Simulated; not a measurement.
# Ga2CdS4, r2SCAN: a self-consistent calculation at fixed positions

Program: an electronic-structure code (development build), plane waves with its own PAW datasets. The cell is strained, with displaced atoms. It was generated, and needn't be a real material.

## Input

Lengths are in Å, energies in eV and positions fractional. Keys for the starting density, mixing and convergence are left out.

```yaml
crystal:
  lattice:
    - [0.007742, 5.621856, 0.015856]
    - [5.680193, 0.007742, -0.003154]
    - [2.846817, 2.800475, -5.130618]
  atoms:
    - { symbol: Ga, position: [0.536173, 0.477279, 0.983067] }
    - { symbol: Ga, position: [0.740451, 0.245132, 0.490085] }
    - { symbol: Cd, position: [0.966553, 0.015989, 0.996549] }
    - { symbol: S, position: [0.434493, 0.400895, 0.692562] }
    - { symbol: S, position: [0.628864, 0.084741, 0.277867] }
    - { symbol: S, position: [0.906812, 0.839772, 0.71536] }
    - { symbol: S, position: [0.090246, 0.602008, 0.273397] }
kpoints:
  mp_grid: { grid: [4, 4, 4], shift: [0.5, 0.5, 0.0] }
magnetization:
  spin_polarized: false
scf:
  occupations: { method: fermi_dirac }
  lower_state_search: "off"
hamiltonian:
  pseudopotentials: { kind: paw }
  xc: r2scan
basis:
  ecutwfc: 500
```

## Result

- Free energy: -19476.1043 eV per cell, -2782.3006 eV per atom (its zero depends on the PAW datasets)
- Energy extrapolated to zero smearing: -19476.1043 eV per cell
- Valence electrons: 70
- k-points at the start of the run: 32
- Spin: not polarised

Electrons near each atom are the smooth valence density's integral over a sphere (radii in Å: Ga 1.40, Cd 1.40, S 1.32). The spheres may overlap, only waves up to 11 Å⁻¹ are summed, and the values aren't ionic charges.

| Atom | Electrons |
|---|---|
| Ga 1 | 11.87 |
| Ga 2 | 12.40 |
| Cd 3 | 18.91 |
| S 4 | 5.42 |
| S 5 | 5.55 |
| S 6 | 5.29 |
| S 7 | 5.29 |

Long-wave Fourier components of the smooth valence density, as the integral over the cell of the density times exp(-iG·r), in electrons:

| h k l | d, Å | Re | Im |
|---|---|---|---|
| 0 0 1 | 5.137 | 12.9 | 0.55 |
| 0 1 1 | 4.973 | 5.01 | 5.71 |
| 0 1 0 | 4.969 | 5.27 | -12.6 |
| 1 0 0 | 4.943 | 5.57 | 18.4 |
| 1 0 1 | 4.920 | 7.55 | -6.68 |
| 1 1 1 | 4.001 | 15.6 | 1.49 |
| 1 -1 0 | 3.990 | 13.8 | -0.80 |
| 1 1 0 | 3.162 | 31.9 | 12.5 |
| 1 -1 -1 | 3.159 | 27.8 | -11.0 |
| 1 1 2 | 3.152 | 33.5 | -5.85 |
| 1 -1 1 | 3.144 | 32.9 | 14.0 |
| 0 1 2 | 2.934 | 6.32 | -12.6 |
| 1 0 -1 | 2.932 | 4.94 | -2.89 |
| 0 1 -1 | 2.931 | 5.46 | 7.70 |

This state isn't known to be the ground state.
